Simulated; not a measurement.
# Be2O2, PBEsol: a self-consistent calculation at fixed positions

Program: an electronic-structure code (development build), plane waves with its own PAW datasets. The cell matches entry 1010526 of the Crystallography Open Database, at 1.017 times its volume per atom.

## Input

Lengths are in Å, energies in eV and positions fractional. Keys for the starting density, mixing and convergence are left out.

```yaml
crystal:
  lattice:
    - [2.70930209, 0.0, 0.0]
    - [-1.35465104, 2.34632198, 0.0]
    - [0.0, 0.0, 4.41795251]
  atoms:
    - { symbol: Be, position: [0.3333, 0.6667, 0.5] }
    - { symbol: Be, position: [0.6666, 0.3333, 0.0] }
    - { symbol: O, position: [0.3333, 0.6667, 0.875] }
    - { symbol: O, position: [0.6666, 0.3333, 0.375] }
kpoints:
  mp_grid: { grid: [8, 8, 4], shift: [0.0, 0.0, 0.0] }
magnetization:
  spin_polarized: false
scf:
  occupations: { method: fermi_dirac, width: 0.0112 }
  lower_state_search: "off"
hamiltonian:
  pseudopotentials: { kind: paw }
  xc: pbesol
basis:
  ecutwfc: 420
```

## Result

- Free energy: -1308.5156 eV per cell, -327.1289 eV per atom (its zero depends on the PAW datasets)
- Energy extrapolated to zero smearing: -1308.5156 eV per cell
- Valence electrons: 16
- k-points at the start of the run: 63
- Spin: not polarised

Electrons near each atom are the smooth valence density's integral over a sphere (radii in Å: Be 1.31, O 0.95). The spheres may overlap, only waves up to 11 Å⁻¹ are summed, and the values aren't ionic charges.

| Atom | Electrons |
|---|---|
| Be 1 | 4.30 |
| Be 2 | 4.30 |
| O 3 | 5.90 |
| O 4 | 5.90 |

Long-wave Fourier components of the smooth valence density, as its integral over the cell times exp(-iG·r), in electrons:

| h k l | d, Å | Re | Im |
|---|---|---|---|
| 1 0 0 | 2.346 | -3.98 | 0.00 |
| 1 -1 0 | 2.346 | -3.98 | 0.00 |
| 0 1 0 | 2.346 | -3.98 | 0.00 |
| 0 0 2 | 2.209 | 0.37 | 7.00 |
| 1 0 1 | 2.072 | 3.95 | -3.72 |
| 1 0 -1 | 2.072 | -3.95 | -3.72 |
| 1 -1 1 | 2.072 | -3.95 | 3.72 |
| 1 -1 -1 | 2.072 | 3.95 | 3.72 |
| 0 1 1 | 2.072 | -3.95 | 3.72 |
| 0 1 -1 | 2.072 | 3.95 | 3.72 |
| 1 0 2 | 1.608 | 0.00 | -2.09 |
| 1 0 -2 | 1.608 | 0.00 | 2.09 |
| 1 -1 2 | 1.608 | 0.00 | -2.09 |
| 1 -1 -2 | 1.608 | 0.00 | 2.09 |

This state isn't known to be the ground state.
